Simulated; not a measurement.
# Zn2Li2, a composed functional: a self-consistent calculation at fixed positions

Program: an electronic-structure code (development build), plane waves with its own PAW datasets. The cell is strained, with displaced atoms. It was generated, and needn't be a real material.

## Input

Lengths are in Å, energies in eV and positions fractional. Keys for the starting density, mixing and convergence are left out.

```yaml
crystal:
  lattice:
    - [0.041304, 3.134504, 3.216652]
    - [3.180206, 0.002298, 3.255658]
    - [3.168922, 3.162226, 0.013582]
  atoms:
    - { symbol: Zn, position: [0.455748, 0.478358, 0.542943] }
    - { symbol: Zn, position: [0.698083, 0.757434, 0.756607] }
    - { symbol: Li, position: [0.019422, 0.02485, 0.972642] }
    - { symbol: Li, position: [0.260549, 0.217054, 0.259691] }
kpoints:
  mp_grid: { grid: [3, 3, 3], shift: [0, 0, 0] }
magnetization:
  spin_polarized: false
scf:
  occupations: { method: methfessel_paxton, width: 0.2742 }
hamiltonian:
  pseudopotentials: { kind: paw }
  xc:
    exchange: pbe
    correlation: pbe
    exx: [{ coeff: 0.236, omega: 0.974 }, { coeff: 0.042 }]
basis:
  ecutwfc: 420
```

## Result

The hybrid ran on the mesh above. Its free energy and density were then corrected to a 5×5×5 mesh, by adding the change that a PBE run showed between the two meshes.

- Free energy: -7047.6625 eV per cell, -1761.9156 eV per atom (its zero depends on the PAW datasets)
- Valence electrons: 30
- k-points at the start of the run: 14
- Spin: not polarised

Electrons near each atom are the smooth valence density's integral over a sphere (radii in Å: Zn 1.40, Li 1.40). The spheres may overlap, only waves up to 11 Å⁻¹ are summed, and the values aren't ionic charges.

| Atom | Electrons |
|---|---|
| Zn 1 | 11.16 |
| Zn 2 | 11.16 |
| Li 3 | 2.75 |
| Li 4 | 2.70 |

Long-wave Fourier components of the smooth valence density, as its integral over the cell times exp(-iG·r), in electrons:

| h k l | d, Å | Re | Im |
|---|---|---|---|
| 1 1 1 | 3.689 | -5.15 | -8.59 |
| 0 1 0 | 3.685 | -6.35 | 5.72 |
| 0 0 1 | 3.669 | -6.69 | 10.1 |
| 1 0 0 | 3.626 | -10.0 | 3.92 |
| 1 1 0 | 3.229 | -0.47 | 0.30 |
| 0 1 1 | 3.154 | -0.02 | -0.64 |
| 1 0 1 | 3.147 | 0.37 | -2.04 |
| 1 2 1 | 2.275 | 16.7 | 3.32 |
| 0 1 -1 | 2.263 | 16.4 | 2.64 |
| 2 1 1 | 2.245 | 15.3 | 6.26 |
| 1 1 2 | 2.238 | 16.9 | 0.62 |
| 1 0 -1 | 2.238 | 15.5 | 5.68 |
| 1 -1 0 | 2.217 | 16.3 | 3.13 |
| 1 2 0 | 1.950 | -3.04 | -8.59 |

This state isn't known to be the ground state.
